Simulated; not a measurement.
# ErN, PBEsol: a self-consistent calculation at fixed positions

Program: an electronic-structure code (development build), plane waves with its own PAW datasets. The cell is a known structure type with other elements put in, at an estimated volume. It was generated, and needn't be a real material.

## Input

Lengths are in Å, energies in eV and positions fractional. Keys for the starting density, mixing and convergence are left out.

```yaml
crystal:
  lattice:
    - [0.0, 2.433181, 2.433181]
    - [2.433181, 0.0, 2.433181]
    - [2.433181, 2.433181, 0.0]
  atoms:
    - { symbol: Er, position: [0.0, 0.0, 0.0] }
    - { symbol: "N", position: [0.5, 0.5, 0.5] }
kpoints:
  mp_grid: { grid: [6, 6, 6], shift: [0.0, 0.0, 0.0] }
magnetization:
  spin_polarized: false
scf:
  occupations: { method: gaussian, width: 0.1591 }
  lower_state_search: "off"
hamiltonian:
  pseudopotentials: { kind: paw }
  xc: pbesol
basis:
  ecutwfc: 420
```

## Result

- Free energy: -12353.7343 eV per cell, -6176.8672 eV per atom (its zero depends on the PAW datasets)
- Energy extrapolated to zero smearing: -12353.6248 eV per cell
- Valence electrons: 27
- k-points at the start of the run: 16
- Spin: not polarised

Electrons near each atom are the smooth valence density's integral over a sphere (radii in Å: Er 1.40, N 1.02). The spheres may overlap, only waves up to 11 Å⁻¹ are summed, and the values aren't ionic charges.

| Atom | Electrons |
|---|---|
| Er 1 | 20.13 |
| N 2 | 4.74 |

Long-wave Fourier components of the smooth valence density, as its integral over the cell times exp(-iG·r), in electrons:

| h k l | d, Å | Re | Im |
|---|---|---|---|
| 0 0 1 | 2.810 | 10.6 | 0.00 |
| 0 1 0 | 2.810 | 10.6 | 0.00 |
| 1 0 0 | 2.810 | 10.6 | 0.00 |
| 1 1 1 | 2.810 | 10.6 | 0.00 |
| 0 1 1 | 2.433 | 15.2 | 0.00 |
| 1 0 1 | 2.433 | 15.2 | 0.00 |
| 1 1 0 | 2.433 | 15.2 | 0.00 |
| 0 1 -1 | 1.720 | 9.76 | 0.00 |
| 1 0 -1 | 1.720 | 9.76 | 0.00 |
| 1 1 2 | 1.720 | 9.76 | 0.00 |
| 1 2 1 | 1.720 | 9.76 | 0.00 |
| 1 -1 0 | 1.720 | 9.76 | 0.00 |
| 2 1 1 | 1.720 | 9.76 | 0.00 |
| 0 1 2 | 1.467 | 5.46 | 0.00 |

This state isn't known to be the ground state.
